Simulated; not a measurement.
# Pb2CoTeO6F, PBE: a self-consistent calculation at fixed positions

Program: an electronic-structure code (development build), plane waves with its own PAW datasets. The cell is a crystal's, with a point defect. It was generated, and needn't be a real material.

## Input

Lengths are in Å, energies in eV and positions fractional. Keys for the starting density, mixing and convergence are left out.

```yaml
crystal:
  lattice:
    - [-2.75751, 2.795295, 4.060653]
    - [2.813546, -2.782939, 4.091549]
    - [2.782105, 2.807535, -4.051913]
  atoms:
    - { symbol: Pb, position: [0.253164, 0.765349, 0.509321] }
    - { symbol: Pb, position: [0.751831, 0.257324, 0.508651] }
    - { symbol: Co, position: [0.046698, 0.043963, 0.072012] }
    - { symbol: Te, position: [0.543696, 0.499851, 0.04005] }
    - { symbol: O, position: [0.234173, 0.258611, 0.499875] }
    - { symbol: O, position: [0.251749, 0.737108, 0.002308] }
    - { symbol: O, position: [0.745073, 0.699857, 0.439056] }
    - { symbol: O, position: [0.770196, 0.242227, 0.002861] }
    - { symbol: O, position: [0.247286, 0.259686, 0.001176] }
    - { symbol: O, position: [0.787356, 0.742244, 0.015626] }
    - { symbol: F, position: [0.592588, 0.915632, 0.997584] }
kpoints:
  mp_grid: { grid: [4, 4, 5], shift: [0.5, 0.5, 0.0] }
magnetization:
  spin_polarized: false
scf:
  occupations: { method: fermi_dirac }
  lower_state_search: "off"
hamiltonian:
  pseudopotentials: { kind: paw }
  xc: pbe
basis:
  ecutwfc: 420
```

## Result

- Free energy: -40115.2574 eV per cell, -3646.8416 eV per atom (its zero depends on the PAW datasets)
- Energy extrapolated to zero smearing: -40115.1607 eV per cell
- Valence electrons: 104
- k-points at the start of the run: 40
- Spin: not polarised

Electrons near each atom are the smooth valence density's integral over a sphere (radii in Å: Pb 1.40, Co 1.39, Te 1.40, O 0.95, F 0.96). The spheres may overlap, only waves up to 11 Å⁻¹ are summed, and the values aren't ionic charges.

| Atom | Electrons |
|---|---|
| Pb 1 | 11.93 |
| Pb 2 | 11.88 |
| Co 3 | 17.53 |
| Te 4 | 15.84 |
| O 5 | 5.72 |
| O 6 | 5.63 |
| O 7 | 6.07 |
| O 8 | 5.77 |
| O 9 | 5.66 |
| O 10 | 5.76 |
| F 11 | 6.95 |

Long-wave Fourier components of the smooth valence density, as its integral over the cell times exp(-iG·r), in electrons:

| h k l | d, Å | Re | Im |
|---|---|---|---|
| 0 1 0 | 4.643 | 5.05 | -1.33 |
| 1 0 0 | 4.624 | -0.58 | 2.03 |
| 0 1 -1 | 4.611 | 6.25 | 2.45 |
| 1 0 -1 | 4.583 | -3.61 | 6.13 |
| 1 1 -1 | 4.076 | 10.8 | -0.14 |
| 0 0 1 | 3.976 | 21.2 | -10.4 |
| 1 -1 0 | 3.942 | 13.0 | 0.65 |
| 1 1 0 | 2.864 | 19.4 | -10.7 |
| 0 2 -1 | 2.844 | 28.8 | 3.20 |
| 1 1 -2 | 2.829 | 20.6 | 8.66 |
| 2 0 -1 | 2.823 | 28.0 | -6.67 |
| 1 -1 1 | 2.801 | 20.8 | -6.35 |
| 1 -1 -1 | 2.797 | 23.3 | 13.6 |
| 1 2 -1 | 2.458 | -3.79 | -6.17 |

This state isn't known to be the ground state.
